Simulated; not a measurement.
# B4Ir4Al2, a composed functional: a self-consistent calculation at fixed positions

Program: an electronic-structure code (development build), plane waves with its own PAW datasets. The cell is a known structure type with other elements put in, at an estimated volume. It was generated, and needn't be a real material.

## Input

Lengths are in Å, energies in eV and positions fractional. Keys for the starting density, mixing and convergence are left out.

```yaml
crystal:
  lattice:
    - [0.0, 4.386238, 2.784695]
    - [0.0, -4.386238, 2.784695]
    - [5.082767, 0.0, -2.784695]
  atoms:
    - { symbol: B, position: [0.3202, 0.6798, 0.0] }
    - { symbol: B, position: [0.6798, 0.3202, 0.0] }
    - { symbol: B, position: [0.4298, 0.5702, 0.5] }
    - { symbol: B, position: [0.0702, 0.9298, 0.5] }
    - { symbol: Ir, position: [0.371, 0.371, 0.742] }
    - { symbol: Ir, position: [0.629, 0.629, 0.258] }
    - { symbol: Ir, position: [0.379, 0.879, 0.758] }
    - { symbol: Ir, position: [0.121, 0.621, 0.242] }
    - { symbol: Al, position: [0.0, 0.0, 0.0] }
    - { symbol: Al, position: [0.75, 0.25, 0.5] }
kpoints:
  mp_grid: { grid: [4, 4, 4], shift: [0.0, 0.0, 0.5] }
magnetization:
  spin_polarized: false
scf:
  occupations: { method: fermi_dirac, width: 0.1457 }
  lower_state_search: "off"
hamiltonian:
  pseudopotentials: { kind: paw }
  xc: { exchange: b88, correlation: none }
basis:
  ecutwfc: 420
```

## Result

- Free energy: -49040.6078 eV per cell, -4904.0608 eV per atom (its zero depends on the PAW datasets)
- Energy extrapolated to zero smearing: -49040.4940 eV per cell
- Valence electrons: 86
- k-points at the start of the run: 15
- Spin: not polarised

Electrons near each atom are the smooth valence density's integral over a sphere (radii in Å: B 1.15, Ir 1.40, Al 1.40). The spheres may overlap, only waves up to 11 Å⁻¹ are summed, and the values aren't ionic charges.

| Atom | Electrons |
|---|---|
| B 1 | 3.73 |
| B 2 | 3.73 |
| B 3 | 3.73 |
| B 4 | 3.73 |
| Ir 5 | 16.90 |
| Ir 6 | 16.90 |
| Ir 7 | 16.90 |
| Ir 8 | 16.90 |
| Al 9 | 1.82 |
| Al 10 | 1.82 |

Long-wave Fourier components of the smooth valence density, as its integral over the cell times exp(-iG·r), in electrons:

| h k l | d, Å | Re | Im |
|---|---|---|---|
| 0 1 0 | 4.268 | -18.2 | 18.2 |
| 0 1 -1 | 4.268 | -18.2 | -18.2 |
| 1 0 0 | 4.268 | -18.2 | -18.2 |
| 1 0 -1 | 4.268 | -18.2 | 18.2 |
| 1 -1 1 | 3.321 | -5.22 | 0.00 |
| 1 -1 -1 | 3.321 | -5.22 | 0.00 |
| 0 1 1 | 2.749 | 13.1 | 13.1 |
| 0 1 -2 | 2.749 | 13.1 | -13.1 |
| 1 0 1 | 2.749 | 13.1 | -13.1 |
| 1 0 -2 | 2.749 | 13.1 | 13.1 |
| 0 0 2 | 2.541 | -28.2 | 0.00 |
| 1 -2 0 | 2.509 | -9.18 | 9.18 |
| 1 -2 1 | 2.509 | -9.18 | -9.18 |
| 2 -1 0 | 2.509 | -9.18 | 9.18 |

This state isn't known to be the ground state.
